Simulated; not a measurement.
# S4Na6Au2, RPBE: a self-consistent calculation at fixed positions

Program: an electronic-structure code (development build), plane waves with its own PAW datasets. The cell is strained, with displaced atoms. It was generated, and needn't be a real material.

## Input

Lengths are in Å, energies in eV and positions fractional. Keys for the starting density, mixing and convergence are left out.

```yaml
crystal:
  lattice:
    - [3.782124, 2.181855, 5.50165]
    - [-3.91083, 2.250809, 5.562619]
    - [-0.004637, -4.433442, 5.532442]
  atoms:
    - { symbol: S, position: [0.143765, 0.139143, 0.110878] }
    - { symbol: S, position: [0.343109, 0.367756, 0.354368] }
    - { symbol: S, position: [0.902367, 0.832133, 0.856068] }
    - { symbol: S, position: [0.648942, 0.631906, 0.632242] }
    - { symbol: Na, position: [0.962623, 0.52335, 0.262786] }
    - { symbol: Na, position: [0.233533, 0.937944, 0.55362] }
    - { symbol: Na, position: [0.512138, 0.27258, 0.987398] }
    - { symbol: Na, position: [0.044205, 0.483063, 0.758943] }
    - { symbol: Na, position: [0.758129, 0.040618, 0.467038] }
    - { symbol: Na, position: [0.519061, 0.745972, 0.033087] }
    - { symbol: Au, position: [0.999827, 0.010162, 0.998002] }
    - { symbol: Au, position: [0.480446, 0.479444, 0.536045] }
kpoints:
  mp_grid: { grid: [3, 3, 3], shift: [0.5, 0.0, 0.5] }
magnetization:
  spin_polarized: false
scf:
  occupations: { method: fermi_dirac }
  lower_state_search: "off"
hamiltonian:
  pseudopotentials: { kind: paw }
  xc: rpbe
basis:
  ecutwfc: 420
```

## Result

- Free energy: -38893.9714 eV per cell, -3241.1643 eV per atom (its zero depends on the PAW datasets)
- Energy extrapolated to zero smearing: -38893.9714 eV per cell
- Valence electrons: 116
- k-points at the start of the run: 14
- Spin: not polarised

Electrons near each atom are the smooth valence density's integral over a sphere (radii in Å: S 1.32, Na 1.40, Au 1.40). The spheres may overlap, only waves up to 11 Å⁻¹ are summed, and the values aren't ionic charges.

| Atom | Electrons |
|---|---|
| S 1 | 5.59 |
| S 2 | 5.36 |
| S 3 | 5.46 |
| S 4 | 5.39 |
| Na 5 | 8.29 |
| Na 6 | 8.30 |
| Na 7 | 8.29 |
| Na 8 | 8.37 |
| Na 9 | 8.23 |
| Na 10 | 8.25 |
| Au 11 | 18.13 |
| Au 12 | 17.96 |

Long-wave Fourier components of the smooth valence density, as the integral over the cell of the density times exp(-iG·r), in electrons:

| h k l | d, Å | Re | Im |
|---|---|---|---|
| 0 1 0 | 6.251 | -3.14 | -1.29 |
| 0 0 1 | 6.173 | 1.18 | 4.48 |
| 1 0 0 | 6.109 | 2.43 | -2.00 |
| 1 1 1 | 5.532 | -4.41 | -0.59 |
| 0 1 1 | 5.204 | 16.3 | -3.11 |
| 1 1 0 | 5.188 | 19.4 | 4.12 |
| 1 0 1 | 5.183 | 21.1 | 0.47 |
| 0 1 -1 | 3.871 | 25.3 | 1.74 |
| 1 -1 0 | 3.846 | 27.1 | -0.60 |
| 1 0 -1 | 3.811 | 18.5 | 2.52 |
| 1 2 1 | 3.551 | 20.7 | -5.34 |
| 1 1 2 | 3.520 | 22.0 | -6.53 |
| 2 1 1 | 3.492 | 23.5 | 2.42 |
| 1 -1 1 | 3.280 | 7.22 | 2.29 |

This state isn't known to be the ground state.
